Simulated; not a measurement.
# NiCl2, a composed functional: a self-consistent calculation at fixed positions

Program: an electronic-structure code (development build), plane waves with its own PAW datasets. The cell is a known structure type with other elements put in, then strained and with its atoms displaced. It was generated, and needn't be a real material.

## Input

Lengths are in Å, energies in eV and positions fractional. Keys for the starting density, mixing and convergence are left out.

```yaml
crystal:
  lattice:
    - [1.782662, 3.055401, -0.007482]
    - [-1.765528, 3.045508, -0.04296]
    - [-1.713077, 0.964125, 5.71664]
  atoms:
    - { symbol: Ni, position: [0.974983, 0.003187, 0.965588], spin: 2.0 }
    - { symbol: Cl, position: [0.347688, 0.490334, 0.762434] }
    - { symbol: Cl, position: [0.759313, 0.496475, 0.246917] }
kpoints:
  mp_grid: { grid: [6, 6, 3], shift: [0, 0, 0] }
magnetization:
  spin_polarized: true
scf:
  occupations: { method: fermi_dirac }
hamiltonian:
  pseudopotentials: { kind: paw }
  xc:
    exchange: hjs_pbesol
    correlation: pbesol
    exx: { coeff: 0.2, omega: 0.162 }
basis:
  ecutwfc: 420
```

## Result

- Free energy: -7945.3521 eV per cell, -2648.4507 eV per atom (its zero depends on the PAW datasets)
- Energy extrapolated to zero smearing: -7945.3521 eV per cell
- Valence electrons: 32
- k-points at the start of the run: 56
- Spin: collinear
- Total spin moment of the cell: about 2.0 μB

Electrons near each atom are the smooth valence density's integral over a sphere (radii in Å: Ni 1.38, Cl 1.28). The spheres may overlap, only waves up to 11 Å⁻¹ are summed, and the values aren't ionic charges. The spin moments are the program's own, from other spheres that don't overlap.

| Atom | Electrons | Spin moment, μB |
|---|---|---|
| Ni 1 | 17.30 | 1.60 |
| Cl 2 | 6.34 | 0.12 |
| Cl 3 | 6.17 | 0.17 |

Long-wave Fourier components of the smooth valence density, as its integral over the cell times exp(-iG·r), in electrons:

| h k l | d, Å | Re | Im |
|---|---|---|---|
| 0 0 1 | 5.741 | 16.5 | 3.40 |
| 1 0 0 | 3.031 | 11.4 | 2.76 |
| 1 1 0 | 3.012 | 15.0 | 1.34 |
| 0 1 1 | 2.998 | 12.9 | 2.60 |
| 0 1 0 | 2.906 | 6.56 | -0.55 |
| 1 0 -1 | 2.887 | 7.03 | 1.22 |
| 0 0 2 | 2.871 | 5.48 | 5.93 |
| 1 1 1 | 2.860 | 6.45 | 6.57 |
| 1 0 1 | 2.513 | 15.9 | 2.78 |
| 1 1 -1 | 2.509 | 17.1 | -2.28 |
| 0 1 2 | 2.464 | 16.0 | 4.80 |
| 0 1 -1 | 2.317 | 11.0 | -2.76 |
| 1 0 -2 | 2.284 | 11.8 | -3.30 |
| 1 1 2 | 2.265 | 8.21 | 6.75 |

This state isn't known to be the ground state.
